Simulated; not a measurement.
# Ge4Yb2Fe8, a composed functional: a self-consistent calculation at fixed positions

Program: an electronic-structure code (development build), plane waves with its own PAW datasets. The cell matches entry 1536598 of the Crystallography Open Database, at 1.039 times its volume per atom.

## Input

Lengths are in Å, energies in eV and positions fractional. Keys for the starting density, mixing and convergence are left out.

```yaml
crystal:
  lattice:
    - [7.31989609, 0.0, 0.0]
    - [0.0, 7.31989609, 0.0]
    - [0.0, 0.0, 3.92573848]
  atoms:
    - { symbol: Ge, position: [0.2146, 0.7854, 0.0] }
    - { symbol: Ge, position: [0.7146, 0.7146, 0.5] }
    - { symbol: Ge, position: [0.7854, 0.2146, 0.0] }
    - { symbol: Ge, position: [0.2854, 0.2854, 0.5] }
    - { symbol: Yb, position: [0.0, 0.0, 0.5] }
    - { symbol: Yb, position: [0.5, 0.5, 0.0] }
    - { symbol: Fe, position: [0.092, 0.358, 0.0] }
    - { symbol: Fe, position: [0.142, 0.592, 0.5] }
    - { symbol: Fe, position: [0.908, 0.642, 0.0] }
    - { symbol: Fe, position: [0.858, 0.408, 0.5] }
    - { symbol: Fe, position: [0.592, 0.142, 0.5] }
    - { symbol: Fe, position: [0.642, 0.908, 0.0] }
    - { symbol: Fe, position: [0.408, 0.858, 0.5] }
    - { symbol: Fe, position: [0.358, 0.092, 0.0] }
kpoints:
  mp_grid: { grid: [3, 3, 5], shift: [0.5, 0.5, 0.0] }
magnetization:
  spin_polarized: false
scf:
  occupations: { method: methfessel_paxton, width: 0.0384 }
  lower_state_search: "off"
hamiltonian:
  pseudopotentials: { kind: paw }
  xc: { exchange: pbe, correlation: pbe }
basis:
  ecutwfc: 420
```

## Result

- Free energy: -80615.0871 eV per cell, -5758.2205 eV per atom (its zero depends on the PAW datasets)
- Energy extrapolated to zero smearing: -80615.0862 eV per cell
- Valence electrons: 232
- k-points at the start of the run: 9
- Spin: not polarised

Electrons near each atom are the smooth valence density's integral over a sphere (radii in Å: Ge 1.40, Yb 1.40, Fe 1.40). The spheres may overlap, only waves up to 11 Å⁻¹ are summed, and the values aren't ionic charges.

| Atom | Electrons |
|---|---|
| Ge 1 | 13.33 |
| Ge 2 | 13.33 |
| Ge 3 | 13.33 |
| Ge 4 | 13.33 |
| Yb 5 | 22.05 |
| Yb 6 | 22.05 |
| Fe 7 | 15.83 |
| Fe 8 | 15.83 |
| Fe 9 | 15.83 |
| Fe 10 | 15.83 |
| Fe 11 | 15.83 |
| Fe 12 | 15.83 |
| Fe 13 | 15.83 |
| Fe 14 | 15.83 |

Long-wave Fourier components of the smooth valence density, as its integral over the cell times exp(-iG·r), in electrons:

| h k l | d, Å | Re | Im |
|---|---|---|---|
| 1 1 0 | 5.176 | -15.8 | 0.00 |
| 1 -1 0 | 5.176 | -15.8 | 0.00 |
| 0 2 0 | 3.660 | 7.43 | 0.00 |
| 2 0 0 | 3.660 | 7.43 | 0.00 |
| 0 1 1 | 3.460 | -15.9 | 0.00 |
| 0 1 -1 | 3.460 | -15.9 | 0.00 |
| 1 0 1 | 3.460 | -15.9 | 0.00 |
| 1 0 -1 | 3.460 | -15.9 | 0.00 |
| 1 2 0 | 3.274 | 8.44 | 0.00 |
| 1 -2 0 | 3.274 | -8.44 | 0.00 |
| 2 1 0 | 3.274 | 8.44 | 0.00 |
| 2 -1 0 | 3.274 | -8.44 | 0.00 |
| 1 1 1 | 3.128 | -2.23 | 0.00 |
| 1 1 -1 | 3.128 | -2.23 | 0.00 |

This state isn't known to be the ground state.
